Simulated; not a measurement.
# Mo2O4, PBE +U with spin-orbit coupling: a self-consistent calculation at fixed positions

Program: an electronic-structure code (development build), plane waves with its own PAW datasets. The cell is a known structure type with other elements put in, at an estimated volume. It was generated, and needn't be a real material.

## Input

Lengths are in Å, energies in eV and positions fractional. Keys for the starting density, mixing and convergence are left out.

```yaml
crystal:
  lattice:
    - [4.65580165, 0.0, 0.0]
    - [0.0, 4.65580165, 0.0]
    - [0.0, 0.0, 3.06049902]
  atoms:
    - { symbol: Mo, position: [0.0, 0.0, 0.0] }
    - { symbol: Mo, position: [0.5, 0.5, 0.5] }
    - { symbol: O, position: [0.304, 0.304, 0.0] }
    - { symbol: O, position: [0.696, 0.696, 0.0] }
    - { symbol: O, position: [0.804, 0.196, 0.5] }
    - { symbol: O, position: [0.196, 0.804, 0.5] }
kpoints:
  mp_grid: { grid: [4, 4, 6], shift: [0.0, 0.0, 0.0] }
magnetization:
  noncollinear: true
  spin_orbit: true
scf:
  occupations: { method: fermi_dirac }
hamiltonian:
  pseudopotentials: { kind: paw_fr }
  xc: pbe
  hubbard:
    projectors: all-electron-ortho-atomic
    sites: [{ species: Mo, l: d, u: 3.67, j: 0.73 }]
basis:
  ecutwfc: 420
```

## Result

- Free energy: -12177.6899 eV per cell, -2029.6150 eV per atom (its zero depends on the PAW datasets)
- Energy extrapolated to zero smearing: -12177.6487 eV per cell
- Valence electrons: 52
- k-points at the start of the run: 24
- Spin: spinor wavefunctions, with every site's spin moment under 0.01 μB

Electrons near each atom are the smooth valence density's integral over a sphere (radii in Å: Mo 1.40, O 0.95). The spheres may overlap, only waves up to 11 Å⁻¹ are summed, and the values aren't ionic charges.

| Atom | Electrons |
|---|---|
| Mo 1 | 13.23 |
| Mo 2 | 13.23 |
| O 3 | 5.81 |
| O 4 | 5.81 |
| O 5 | 5.81 |
| O 6 | 5.81 |

Eigenvalues of the Hubbard occupation matrices (spin and orbital together):

- Mo 1 4d: 0.22 0.22 0.34 0.34 0.35 0.35 0.45 0.45 0.79 0.79
- Mo 2 4d: 0.22 0.22 0.34 0.34 0.35 0.35 0.45 0.45 0.79 0.79

Long-wave Fourier components of the smooth valence density, as its integral over the cell times exp(-iG·r), in electrons:

| h k l | d, Å | Re | Im |
|---|---|---|---|
| 1 1 0 | 3.292 | 18.6 | 0.00 |
| 1 -1 0 | 3.292 | 18.6 | 0.00 |
| 0 1 1 | 2.557 | 7.43 | 0.00 |
| 0 1 -1 | 2.557 | 7.43 | 0.00 |
| 1 0 1 | 2.557 | 7.43 | 0.00 |
| 1 0 -1 | 2.557 | 7.43 | 0.00 |
| 0 2 0 | 2.328 | -0.05 | 0.00 |
| 2 0 0 | 2.328 | -0.05 | 0.00 |
| 1 1 1 | 2.241 | -12.4 | 0.00 |
| 1 1 -1 | 2.241 | -12.4 | 0.00 |
| 1 -1 1 | 2.241 | 12.4 | 0.00 |
| 1 -1 -1 | 2.241 | 12.4 | 0.00 |
| 1 2 0 | 2.082 | 7.59 | 0.00 |
| 1 -2 0 | 2.082 | -7.59 | 0.00 |

A later search on this cell and these settings reached a lower state, so the state above isn't the ground state.
